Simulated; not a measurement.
# Cs3VF6, PBE: a self-consistent calculation at fixed positions

Program: an electronic-structure code (development build), plane waves with its own PAW datasets. The cell is a known structure type with other elements put in, at an estimated volume. It was generated, and needn't be a real material.

## Input

Lengths are in Å, energies in eV and positions fractional. Keys for the starting density, mixing and convergence are left out.

```yaml
crystal:
  lattice:
    - [0.0, 4.642781, 4.642781]
    - [4.642781, 0.0, 4.642781]
    - [4.642781, 4.642781, 0.0]
  atoms:
    - { symbol: Cs, position: [0.25, 0.25, 0.25] }
    - { symbol: Cs, position: [0.75, 0.75, 0.75] }
    - { symbol: Cs, position: [0.0, 0.0, 0.0] }
    - { symbol: V, position: [0.5, 0.5, 0.5] }
    - { symbol: F, position: [0.3076, 0.6924, 0.3076] }
    - { symbol: F, position: [0.3076, 0.6924, 0.6924] }
    - { symbol: F, position: [0.6924, 0.3076, 0.6924] }
    - { symbol: F, position: [0.6924, 0.3076, 0.3076] }
    - { symbol: F, position: [0.3076, 0.3076, 0.6924] }
    - { symbol: F, position: [0.6924, 0.6924, 0.3076] }
kpoints:
  mp_grid: { grid: [4, 4, 4], shift: [0.0, 0.0, 0.0] }
magnetization:
  spin_polarized: false
scf:
  occupations: { method: fermi_dirac, width: 0.1476 }
  lower_state_search: "off"
hamiltonian:
  pseudopotentials: { kind: paw }
  xc: pbe
basis:
  ecutwfc: 420
```

## Result

- Free energy: -24784.3965 eV per cell, -2478.4396 eV per atom (its zero depends on the PAW datasets)
- Energy extrapolated to zero smearing: -24784.1290 eV per cell
- Valence electrons: 82
- k-points at the start of the run: 8
- Spin: not polarised

Electrons near each atom are the smooth valence density's integral over a sphere (radii in Å: Cs 1.40, V 1.40, F 0.96). The spheres may overlap, only waves up to 11 Å⁻¹ are summed, and the values aren't ionic charges.

| Atom | Electrons |
|---|---|
| Cs 1 | 6.69 |
| Cs 2 | 6.69 |
| Cs 3 | 6.74 |
| V 4 | 15.06 |
| F 5 | 6.78 |
| F 6 | 6.78 |
| F 7 | 6.78 |
| F 8 | 6.78 |
| F 9 | 6.78 |
| F 10 | 6.78 |

Long-wave Fourier components of the smooth valence density, as its integral over the cell times exp(-iG·r), in electrons:

| h k l | d, Å | Re | Im |
|---|---|---|---|
| 0 0 1 | 5.361 | -18.8 | 0.00 |
| 0 1 0 | 5.361 | -18.8 | 0.00 |
| 1 0 0 | 5.361 | -18.8 | 0.00 |
| 1 1 1 | 5.361 | -18.8 | 0.00 |
| 0 1 1 | 4.643 | 21.1 | 0.00 |
| 1 0 1 | 4.643 | 21.1 | 0.00 |
| 1 1 0 | 4.643 | 21.1 | 0.00 |
| 0 1 -1 | 3.283 | 13.6 | 0.00 |
| 1 0 -1 | 3.283 | 13.6 | 0.00 |
| 1 1 2 | 3.283 | 13.6 | 0.00 |
| 1 -1 0 | 3.283 | 13.6 | 0.00 |
| 1 2 1 | 3.283 | 13.6 | 0.00 |
| 2 1 1 | 3.283 | 13.6 | 0.00 |
| 0 1 2 | 2.800 | -3.40 | 0.00 |

This state isn't known to be the ground state.
